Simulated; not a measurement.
# Sb2Cd2Br2S4, r2SCAN: a self-consistent calculation at fixed positions

Program: an electronic-structure code (development build), plane waves with its own PAW datasets. The cell is strained, with displaced atoms. It was generated, and needn't be a real material.

## Input

Lengths are in Å, energies in eV and positions fractional. Keys for the starting density, mixing and convergence are left out.

```yaml
crystal:
  lattice:
    - [0.003951, 3.961182, 0.001591]
    - [6.615356, -1.974089, -0.062451]
    - [0.283503, -0.003722, -9.728473]
  atoms:
    - { symbol: Sb, position: [0.256014, 0.567466, 0.311061] }
    - { symbol: Sb, position: [0.738187, 0.440815, 0.688383] }
    - { symbol: Cd, position: [0.976772, 0.989697, 0.995332] }
    - { symbol: Cd, position: [0.004828, 0.987338, 0.514156] }
    - { symbol: Br, position: [0.359617, 0.73258, 0.925788] }
    - { symbol: Br, position: [0.628835, 0.277206, 0.076432] }
    - { symbol: S, position: [0.384818, 0.706048, 0.543726] }
    - { symbol: S, position: [0.621211, 0.268074, 0.446244] }
    - { symbol: S, position: [0.90301, 0.834926, 0.257894] }
    - { symbol: S, position: [0.097363, 0.159967, 0.744406] }
kpoints:
  mp_grid: { grid: [5, 3, 2], shift: [0.0, 0.5, 0.0] }
magnetization:
  spin_polarized: false
scf:
  occupations: { method: fermi_dirac }
  lower_state_search: "off"
hamiltonian:
  pseudopotentials: { kind: paw }
  xc: r2scan
basis:
  ecutwfc: 500
```

## Result

- Free energy: -38749.5499 eV per cell, -3874.9550 eV per atom (its zero depends on the PAW datasets)
- Energy extrapolated to zero smearing: -38749.5498 eV per cell
- Valence electrons: 108
- k-points at the start of the run: 16
- Spin: not polarised

Electrons near each atom are the smooth valence density's integral over a sphere (radii in Å: Sb 1.40, Cd 1.40, Br 1.40, S 1.32). The spheres may overlap, only waves up to 11 Å⁻¹ are summed, and the values aren't ionic charges.

| Atom | Electrons |
|---|---|
| Sb 1 | 12.83 |
| Sb 2 | 12.75 |
| Cd 3 | 18.57 |
| Cd 4 | 18.63 |
| Br 5 | 6.11 |
| Br 6 | 6.07 |
| S 7 | 5.34 |
| S 8 | 5.23 |
| S 9 | 5.26 |
| S 10 | 5.27 |

Long-wave Fourier components of the smooth valence density, as the integral over the cell of the density times exp(-iG·r), in electrons:

| h k l | d, Å | Re | Im |
|---|---|---|---|
| 0 0 1 | 9.725 | -9.96 | 1.78 |
| 0 1 0 | 6.613 | 13.9 | 3.11 |
| 0 1 1 | 5.569 | 17.8 | 1.59 |
| 0 1 -1 | 5.373 | -0.24 | -2.34 |
| 0 0 2 | 4.863 | 20.9 | -1.55 |
| 0 1 2 | 3.991 | 30.3 | 0.94 |
| 0 1 -2 | 3.848 | 47.0 | 3.11 |
| 1 0 0 | 3.797 | 24.4 | 1.63 |
| 1 -1 0 | 3.792 | 21.1 | -0.84 |
| 1 0 1 | 3.549 | -10.2 | 3.97 |
| 1 -1 -1 | 3.548 | -9.17 | -0.35 |
| 1 0 -1 | 3.525 | 10.9 | 0.68 |
| 1 -1 1 | 3.519 | 11.6 | 4.94 |
| 0 2 0 | 3.306 | 26.5 | 2.82 |

This state isn't known to be the ground state.
